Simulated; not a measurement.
# Cl2B2N2H10, PBE: a self-consistent calculation at fixed positions

Program: an electronic-structure code (development build), plane waves with its own PAW datasets. The cell comes from a database entry, at a slightly scaled volume.

## Input

Lengths are in Å, energies in eV and positions fractional. Keys for the starting density, mixing and convergence are left out.

```yaml
crystal:
  lattice:
    - [3.397571, 3.002284, 0.0]
    - [3.397571, -3.002284, 0.0]
    - [0.0, 0.0, -8.405484]
  atoms:
    - { symbol: Cl, position: [0.65433, 0.34567, 0.15496] }
    - { symbol: Cl, position: [0.34567, 0.65433, 0.65496] }
    - { symbol: B, position: [0.8555, 0.1445, 0.9748] }
    - { symbol: B, position: [0.1445, 0.8555, 0.4748] }
    - { symbol: "N", position: [0.1028, 0.8972, 0.0465] }
    - { symbol: "N", position: [0.8972, 0.1028, 0.5465] }
    - { symbol: H, position: [0.97, 0.316, 0.908] }
    - { symbol: H, position: [0.03, 0.684, 0.408] }
    - { symbol: H, position: [0.684, 0.03, 0.908] }
    - { symbol: H, position: [0.316, 0.97, 0.408] }
    - { symbol: H, position: [0.212899, 0.787101, 0.951919] }
    - { symbol: H, position: [0.787101, 0.212899, 0.451919] }
    - { symbol: H, position: [0.011496, 0.7436, 0.116048] }
    - { symbol: H, position: [0.988504, 0.2564, 0.616048] }
    - { symbol: H, position: [0.2564, 0.988504, 0.116048] }
    - { symbol: H, position: [0.7436, 0.011496, 0.616048] }
kpoints:
  mp_grid: { grid: [4, 4, 2], shift: [0.0, 0.0, 0.5] }
magnetization:
  spin_polarized: false
scf:
  occupations: { method: fermi_dirac }
  lower_state_search: "off"
hamiltonian:
  pseudopotentials: { kind: paw }
  xc: pbe
basis:
  ecutwfc: 420
```

## Result

- Free energy: -3404.8163 eV per cell, -212.8010 eV per atom (its zero depends on the PAW datasets)
- Energy extrapolated to zero smearing: -3404.8163 eV per cell
- Valence electrons: 40
- k-points at the start of the run: 7
- Spin: not polarised

Electrons near each atom are the smooth valence density's integral over a sphere (radii in Å: Cl 1.28, B 1.15, N 1.02, H 0.66). The spheres may overlap, only waves up to 11 Å⁻¹ are summed, and the values aren't ionic charges.

| Atom | Electrons |
|---|---|
| Cl 1 | 6.29 |
| Cl 2 | 6.29 |
| B 3 | 3.70 |
| B 4 | 3.70 |
| N 5 | 5.55 |
| N 6 | 5.55 |
| H 7 | 0.86 |
| H 8 | 0.86 |
| H 9 | 0.86 |
| H 10 | 0.86 |
| H 11 | 0.91 |
| H 12 | 0.91 |
| H 13 | 0.92 |
| H 14 | 0.92 |
| H 15 | 0.92 |
| H 16 | 0.92 |

Long-wave Fourier components of the smooth valence density, as its integral over the cell times exp(-iG·r), in electrons:

| h k l | d, Å | Re | Im |
|---|---|---|---|
| 0 1 0 | 4.500 | 6.12 | 0.00 |
| 1 0 0 | 4.500 | 6.12 | 0.00 |
| 0 0 2 | 4.203 | 9.79 | -11.3 |
| 0 1 1 | 3.967 | -2.96 | -1.97 |
| 0 1 -1 | 3.967 | 2.96 | -1.97 |
| 1 0 1 | 3.967 | 2.96 | 1.97 |
| 1 0 -1 | 3.967 | -2.96 | 1.97 |
| 1 1 0 | 3.398 | 19.4 | 0.00 |
| 0 1 2 | 3.071 | 8.44 | 1.28 |
| 0 1 -2 | 3.071 | 8.44 | -1.28 |
| 1 0 2 | 3.071 | 8.44 | 1.28 |
| 1 0 -2 | 3.071 | 8.44 | -1.28 |
| 1 -1 0 | 3.002 | -4.27 | 0.00 |
| 1 -1 1 | 2.827 | -9.69 | -7.04 |

This state isn't known to be the ground state.
